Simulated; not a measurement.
# Th3N4, a composed functional: a self-consistent calculation at fixed positions

Program: an electronic-structure code (development build), plane waves with its own PAW datasets. The cell is a known structure type with other elements put in, at an estimated volume, with no exact symmetry. It was generated, and needn't be a real material.

## Input

Lengths are in Å, energies in eV and positions fractional. Keys for the starting density, mixing and convergence are left out.

```yaml
crystal:
  lattice:
    - [0.83790238, -1.78051354, -3.3545081]
    - [0.03276203, 2.02488905, -3.3897263]
    - [9.01693401, 1.85872083, 3.30850233]
  atoms:
    - { symbol: Th, position: [0.23962, 0.201884, 0.667588] }
    - { symbol: Th, position: [0.782577, 0.806717, 0.333496] }
    - { symbol: "N", position: [0.127933, 0.159284, 0.412598] }
    - { symbol: "N", position: [0.86084, 0.866441, 0.589354] }
    - { symbol: Th, position: [0.008113, 0.982209, 0.997495] }
    - { symbol: "N", position: [0.389929, 0.393359, 0.171775] }
    - { symbol: "N", position: [0.601589, 0.63143, 0.827653] }
kpoints:
  mp_grid: { grid: [4, 4, 1], shift: [0, 0, 0] }
magnetization:
  spin_polarized: false
scf:
  occupations: { method: fermi_dirac }
hamiltonian:
  pseudopotentials: { kind: paw }
  xc: { preset: r2scan0, exx: 0.064 }
basis:
  ecutwfc: 500
```

## Result

The hybrid ran on the mesh above. Its free energy and density were then corrected to a 5×5×2 mesh, by adding the change that an r2SCAN run showed between the two meshes.

- Free energy: -41280.6293 eV per cell, -5897.2328 eV per atom (its zero depends on the PAW datasets)
- Valence electrons: 56
- k-points at the start of the run: 10
- Spin: not polarised

Electrons near each atom are the smooth valence density's integral over a sphere (radii in Å: Th 1.40, N 1.02). The spheres may overlap, only waves up to 11 Å⁻¹ are summed, and the values aren't ionic charges.

| Atom | Electrons |
|---|---|
| Th 1 | 8.64 |
| Th 2 | 8.62 |
| N 3 | 4.95 |
| N 4 | 4.96 |
| Th 5 | 8.35 |
| N 6 | 4.68 |
| N 7 | 4.70 |

Long-wave Fourier components of the smooth valence density, as its integral over the cell times exp(-iG·r), in electrons:

| h k l | d, Å | Re | Im |
|---|---|---|---|
| 0 0 1 | 9.564 | -3.85 | 0.26 |
| 0 0 2 | 4.782 | -1.15 | 0.20 |
| 0 1 0 | 3.381 | 6.91 | 0.50 |
| 1 1 -1 | 3.369 | 4.38 | 0.29 |
| 1 0 0 | 3.334 | 5.03 | -0.30 |
| 1 1 0 | 3.326 | -4.04 | 1.09 |
| 0 1 -1 | 3.305 | -3.41 | 0.56 |
| 1 0 -1 | 3.252 | -3.99 | 0.24 |
| 0 0 3 | 3.188 | 6.41 | 0.06 |
| 0 1 1 | 3.083 | -4.34 | 1.48 |
| 1 0 1 | 3.053 | -3.30 | -1.01 |
| 1 1 -2 | 3.047 | -2.94 | 0.10 |
| 1 1 1 | 2.954 | 13.9 | -0.55 |
| 0 1 -2 | 2.917 | 11.9 | -0.15 |

This state isn't known to be the ground state.
